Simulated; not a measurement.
# Sr16O16, PBE +U: a self-consistent calculation at fixed positions

Program: an electronic-structure code (development build), plane waves with its own PAW datasets. The cell is a crystal's, with a point defect. It was generated, and needn't be a real material.

## Input

Lengths are in Å, energies in eV and positions fractional. Keys for the starting density, mixing and convergence are left out.

```yaml
crystal:
  lattice:
    - [-5.23272533, 5.23272533, 5.23272533]
    - [5.23272533, -5.23272533, 5.23272533]
    - [5.23272533, 5.23272533, -5.23272533]
  atoms:
    - { symbol: Sr, position: [0.987569752, 0.987569752, 0.0] }
    - { symbol: Sr, position: [0.987569752, 0.25, 0.737569752] }
    - { symbol: Sr, position: [0.0, 0.5, 0.5] }
    - { symbol: Sr, position: [0.0, 0.75, 0.25] }
    - { symbol: Sr, position: [0.25, 0.987569752, 0.737569752] }
    - { symbol: Sr, position: [0.25, 0.25, 0.5] }
    - { symbol: Sr, position: [0.25, 0.512430248, 0.262430248] }
    - { symbol: Sr, position: [0.25, 0.75, 0.0] }
    - { symbol: Sr, position: [0.5, 0.0, 0.5] }
    - { symbol: Sr, position: [0.512430248, 0.25, 0.262430248] }
    - { symbol: Sr, position: [0.512430248, 0.512430248, 0.0] }
    - { symbol: Sr, position: [0.5, 0.75, 0.75] }
    - { symbol: Sr, position: [0.75, 0.0, 0.25] }
    - { symbol: Sr, position: [0.75, 0.25, 0.0] }
    - { symbol: Sr, position: [0.75, 0.5, 0.75] }
    - { symbol: Sr, position: [0.75, 0.75, 0.5] }
    - { symbol: O, position: [0.5, 0.5, 0.5] }
    - { symbol: O, position: [0.5, 0.75, 0.25] }
    - { symbol: O, position: [0.5, 0.0, 0.0] }
    - { symbol: O, position: [0.5, 0.25, 0.75] }
    - { symbol: O, position: [0.75, 0.5, 0.25] }
    - { symbol: O, position: [0.75, 0.75, 0.0] }
    - { symbol: O, position: [0.75, 0.0, 0.75] }
    - { symbol: O, position: [0.75, 0.25, 0.5] }
    - { symbol: O, position: [0.0, 0.5, 0.0] }
    - { symbol: O, position: [0.0, 0.75, 0.75] }
    - { symbol: O, position: [0.0, 0.0, 0.5] }
    - { symbol: O, position: [0.0, 0.25, 0.25] }
    - { symbol: O, position: [0.25, 0.5, 0.75] }
    - { symbol: O, position: [0.25, 0.75, 0.5] }
    - { symbol: O, position: [0.25, 0.0, 0.25] }
    - { symbol: O, position: [0.25, 0.25, 0.0], spin: 1.0 }
kpoints:
  mp_grid: { grid: [3, 3, 3], shift: [0.0, 0.0, 0.0] }
magnetization:
  spin_polarized: true
scf:
  occupations: { method: fermi_dirac }
hamiltonian:
  pseudopotentials: { kind: paw }
  xc: pbe
  hubbard:
    projectors: all-electron-ortho-atomic
    sites: [{ species: O, l: p, u_eff: 5.76 }]
basis:
  ecutwfc: 420
total_charge: 1
```

## Result

- Free energy: -65819.6510 eV per cell, -2056.8641 eV per atom (its zero depends on the PAW datasets)
- Energy extrapolated to zero smearing: -65819.6510 eV per cell
- Valence electrons: 255
- k-points at the start of the run: 14 (the crystal's symmetry wasn't imposed)
- Spin: collinear

Electrons near each atom are the smooth valence density's integral over a sphere (radii in Å: Sr 1.40, O 0.95). The spheres may overlap, only waves up to 11 Å⁻¹ are summed, and the values aren't ionic charges. The spin moments are the program's own, from other spheres that don't overlap.

| Atom | Electrons | Spin moment, μB |
|---|---|---|
| Sr 1 | 8.07 | 0.00 |
| Sr 2 | 8.07 | 0.00 |
| Sr 3 | 8.07 | 0.00 |
| Sr 4 | 8.07 | 0.00 |
| Sr 5 | 8.07 | 0.00 |
| Sr 6 | 8.07 | 0.00 |
| Sr 7 | 8.07 | 0.00 |
| Sr 8 | 8.07 | 0.00 |
| Sr 9 | 8.07 | 0.00 |
| Sr 10 | 8.07 | 0.00 |
| Sr 11 | 8.07 | 0.00 |
| Sr 12 | 8.07 | 0.00 |
| Sr 13 | 8.07 | 0.00 |
| Sr 14 | 8.07 | 0.00 |
| Sr 15 | 8.07 | 0.00 |
| Sr 16 | 8.07 | 0.00 |
| O 17 | 5.68 | 0.00 |
| O 18 | 5.68 | 0.00 |
| O 19 | 5.68 | 0.00 |
| O 20 | 5.68 | 0.00 |
| O 21 | 5.68 | 0.00 |
| O 22 | 5.71 | 0.01 |
| O 23 | 5.68 | 0.00 |
| O 24 | 5.71 | 0.01 |
| O 25 | 5.68 | 0.00 |
| O 26 | 5.68 | 0.00 |
| O 27 | 5.68 | 0.00 |
| O 28 | 5.68 | 0.00 |
| O 29 | 5.68 | 0.00 |
| O 30 | 5.71 | 0.00 |
| O 31 | 5.68 | 0.00 |
| O 32 | 5.43 | 0.91 |

Long-wave Fourier components of the smooth valence density, as its integral over the cell times exp(-iG·r), in electrons:

| h k l | d, Å | Re | Im |
|---|---|---|---|
| 0 0 1 | 7.400 | -2.89 | 0.00 |
| 0 1 0 | 7.400 | 0.00 | 2.89 |
| 0 1 -1 | 7.400 | 0.00 | 2.89 |
| 1 0 0 | 7.400 | 0.00 | 2.85 |
| 1 0 -1 | 7.400 | 0.00 | 2.89 |
| 1 -1 0 | 7.400 | -2.89 | 0.00 |
| 1 1 -1 | 5.233 | 0.28 | 0.00 |
| 1 -1 1 | 5.233 | -0.28 | 0.00 |
| 1 -1 -1 | 5.233 | -0.35 | 0.00 |
| 0 1 1 | 4.272 | 0.00 | 2.17 |
| 0 1 -2 | 4.272 | 0.00 | 2.22 |
| 0 2 -1 | 4.272 | 2.22 | 0.00 |
| 1 0 1 | 4.272 | 0.00 | 2.11 |
| 1 0 -2 | 4.272 | 0.00 | 2.23 |

This state isn't known to be the ground state.
